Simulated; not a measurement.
# FeCl2, r2SCAN: a self-consistent calculation at fixed positions

Program: an electronic-structure code (development build), plane waves with its own PAW datasets. The cell matches entry 9015244 of the Crystallography Open Database, at 0.971 times its volume per atom.

## Input

Lengths are in Å, energies in eV and positions fractional. Keys for the starting density, mixing and convergence are left out.

```yaml
crystal:
  lattice:
    - [3.567614, 0.0, 0.0]
    - [-1.783807, 3.089645, 0.0]
    - [0.0, -2.05976, 5.787921]
  atoms:
    - { symbol: Fe, position: [0.0, 0.0, 0.0] }
    - { symbol: Cl, position: [0.58763, 0.17527, 0.7629] }
    - { symbol: Cl, position: [0.41237, 0.82473, 0.2371] }
kpoints:
  mp_grid: { grid: [6, 6, 3], shift: [0.0, 0.5, 0.0] }
magnetization:
  spin_polarized: false
scf:
  occupations: { method: fermi_dirac }
  lower_state_search: "off"
hamiltonian:
  pseudopotentials: { kind: paw }
  xc: r2scan
basis:
  ecutwfc: 500
```

## Result

- Free energy: -6654.4588 eV per cell, -2218.1529 eV per atom (its zero depends on the PAW datasets)
- Energy extrapolated to zero smearing: -6654.4583 eV per cell
- Valence electrons: 30
- k-points at the start of the run: 33
- Spin: not polarised

Electrons near each atom are the smooth valence density's integral over a sphere (radii in Å: Fe 1.40, Cl 1.28). The spheres may overlap, only waves up to 11 Å⁻¹ are summed, and the values aren't ionic charges.

| Atom | Electrons |
|---|---|
| Fe 1 | 15.27 |
| Cl 2 | 6.22 |
| Cl 3 | 6.22 |

Long-wave Fourier components of the smooth valence density, as its integral over the cell times exp(-iG·r), in electrons:

| h k l | d, Å | Re | Im |
|---|---|---|---|
| 0 0 1 | 5.788 | 15.3 | 0.00 |
| 1 0 0 | 3.042 | 5.43 | 0.00 |
| 1 -1 0 | 3.042 | 5.43 | 0.00 |
| 0 1 -1 | 3.042 | 5.42 | 0.00 |
| 0 1 0 | 2.911 | 14.2 | 0.00 |
| 1 0 -1 | 2.911 | 14.2 | 0.00 |
| 1 -1 1 | 2.911 | 14.2 | 0.00 |
| 0 0 2 | 2.894 | 4.69 | 0.00 |
| 0 1 -2 | 2.517 | 7.12 | 0.00 |
| 1 0 1 | 2.517 | 7.12 | 0.00 |
| 1 -1 -1 | 2.517 | 7.12 | 0.00 |
| 0 1 1 | 2.308 | 13.5 | 0.00 |
| 1 0 -2 | 2.308 | 13.5 | 0.00 |
| 1 -1 2 | 2.308 | 13.5 | 0.00 |

This state isn't known to be the ground state.
